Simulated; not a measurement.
# H2Hf, LDA: a self-consistent calculation at fixed positions

Program: an electronic-structure code (development build), plane waves with its own PAW datasets. The cell is a known structure type with other elements put in, at an estimated volume. It was generated, and needn't be a real material.

## Input

Lengths are in Å, energies in eV and positions fractional. Keys for the starting density, mixing and convergence are left out.

```yaml
crystal:
  lattice:
    - [3.154179, 0.0, 0.0]
    - [-1.577089, 2.731603, 0.0]
    - [0.0, 0.0, 3.407188]
  atoms:
    - { symbol: H, position: [0.3333, 0.6667, 0.5] }
    - { symbol: H, position: [0.6666, 0.3333, 0.5] }
    - { symbol: Hf, position: [0.0, 0.0, 0.0] }
kpoints:
  mp_grid: { grid: [7, 7, 5], shift: [0.0, 0.0, 0.0] }
magnetization:
  spin_polarized: false
scf:
  occupations: { method: fermi_dirac, width: 0.058 }
  lower_state_search: "off"
hamiltonian:
  pseudopotentials: { kind: paw }
  xc: lda
basis:
  ecutwfc: 420
```

## Result

- Free energy: -15507.4286 eV per cell, -5169.1429 eV per atom (its zero depends on the PAW datasets)
- Energy extrapolated to zero smearing: -15507.4202 eV per cell
- Valence electrons: 28
- k-points at the start of the run: 48
- Spin: not polarised

Electrons near each atom are the smooth valence density's integral over a sphere (radii in Å: H 0.66, Hf 1.40). The spheres may overlap, only waves up to 11 Å⁻¹ are summed, and the values aren't ionic charges.

| Atom | Electrons |
|---|---|
| H 1 | 0.56 |
| H 2 | 0.56 |
| Hf 3 | 23.96 |

Long-wave Fourier components of the smooth valence density, as its integral over the cell times exp(-iG·r), in electrons:

| h k l | d, Å | Re | Im |
|---|---|---|---|
| 0 0 1 | 3.407 | 17.4 | 0.00 |
| 0 1 0 | 2.732 | 15.7 | 0.00 |
| 1 0 0 | 2.732 | 15.7 | 0.00 |
| 1 -1 0 | 2.732 | 15.7 | 0.00 |
| 0 1 1 | 2.131 | 13.4 | 0.00 |
| 0 1 -1 | 2.131 | 13.4 | 0.00 |
| 1 -1 1 | 2.131 | 13.4 | 0.00 |
| 1 -1 -1 | 2.131 | 13.4 | 0.00 |
| 1 0 1 | 2.131 | 13.4 | 0.00 |
| 1 0 -1 | 2.131 | 13.4 | 0.00 |
| 0 0 2 | 1.704 | 10.5 | 0.00 |
| 1 -2 0 | 1.577 | 9.14 | 0.00 |
| 1 1 0 | 1.577 | 9.14 | 0.00 |
| 2 -1 0 | 1.577 | 9.14 | 0.00 |

This state isn't known to be the ground state.
